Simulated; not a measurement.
# CoAs, r2SCAN: a self-consistent calculation at fixed positions

Program: an electronic-structure code (development build), plane waves with its own PAW datasets. The cell is a known structure type with other elements put in, then strained and with its atoms displaced. It was generated, and needn't be a real material.

## Input

Lengths are in Å, energies in eV and positions fractional. Keys for the starting density, mixing and convergence are left out.

```yaml
crystal:
  lattice:
    - [-0.021644, 2.783763, 2.749548]
    - [2.62701, -0.004456, 2.732359]
    - [2.562633, 2.702198, 0.05992]
  atoms:
    - { symbol: Co, position: [0.077109, 0.056161, 0.922268] }
    - { symbol: As, position: [0.171579, 0.279367, 0.277032] }
kpoints:
  mp_grid: { grid: [6, 6, 6], shift: [0.0, 0.0, 0.0] }
magnetization:
  spin_polarized: false
scf:
  occupations: { method: fermi_dirac }
  lower_state_search: "off"
hamiltonian:
  pseudopotentials: { kind: paw }
  xc: r2scan
basis:
  ecutwfc: 500
```

## Result

- Free energy: -9994.4120 eV per cell, -4997.2060 eV per atom (its zero depends on the PAW datasets)
- Energy extrapolated to zero smearing: -9994.3817 eV per cell
- Valence electrons: 32
- k-points at the start of the run: 112
- Spin: not polarised

Electrons near each atom are the smooth valence density's integral over a sphere (radii in Å: Co 1.39, As 1.40). The spheres may overlap, only waves up to 11 Å⁻¹ are summed, and the values aren't ionic charges.

| Atom | Electrons |
|---|---|
| Co 1 | 17.13 |
| As 2 | 14.58 |

Long-wave Fourier components of the smooth valence density, as the integral over the cell of the density times exp(-iG·r), in electrons:

| h k l | d, Å | Re | Im |
|---|---|---|---|
| 1 0 0 | 3.145 | 16.3 | -15.1 |
| 0 1 0 | 3.122 | 10.2 | -14.6 |
| 1 1 1 | 3.112 | 10.6 | 5.74 |
| 0 0 1 | 3.022 | 9.44 | -3.92 |
| 1 0 1 | 2.743 | 3.07 | -2.90 |
| 1 1 0 | 2.710 | -0.94 | -11.8 |
| 0 1 1 | 2.604 | 3.03 | 4.73 |
| 2 1 1 | 1.956 | 12.0 | -2.82 |
| 1 -1 0 | 1.920 | 14.6 | 3.13 |
| 0 1 -1 | 1.901 | 12.8 | -6.93 |
| 1 2 1 | 1.894 | 13.7 | -6.21 |
| 1 0 -1 | 1.862 | 10.3 | -3.35 |
| 1 1 2 | 1.859 | 15.4 | 1.04 |
| 2 0 1 | 1.670 | 2.82 | 0.24 |

This state isn't known to be the ground state. Spin polarisation was switched off, and a magnetic state may lie much lower.
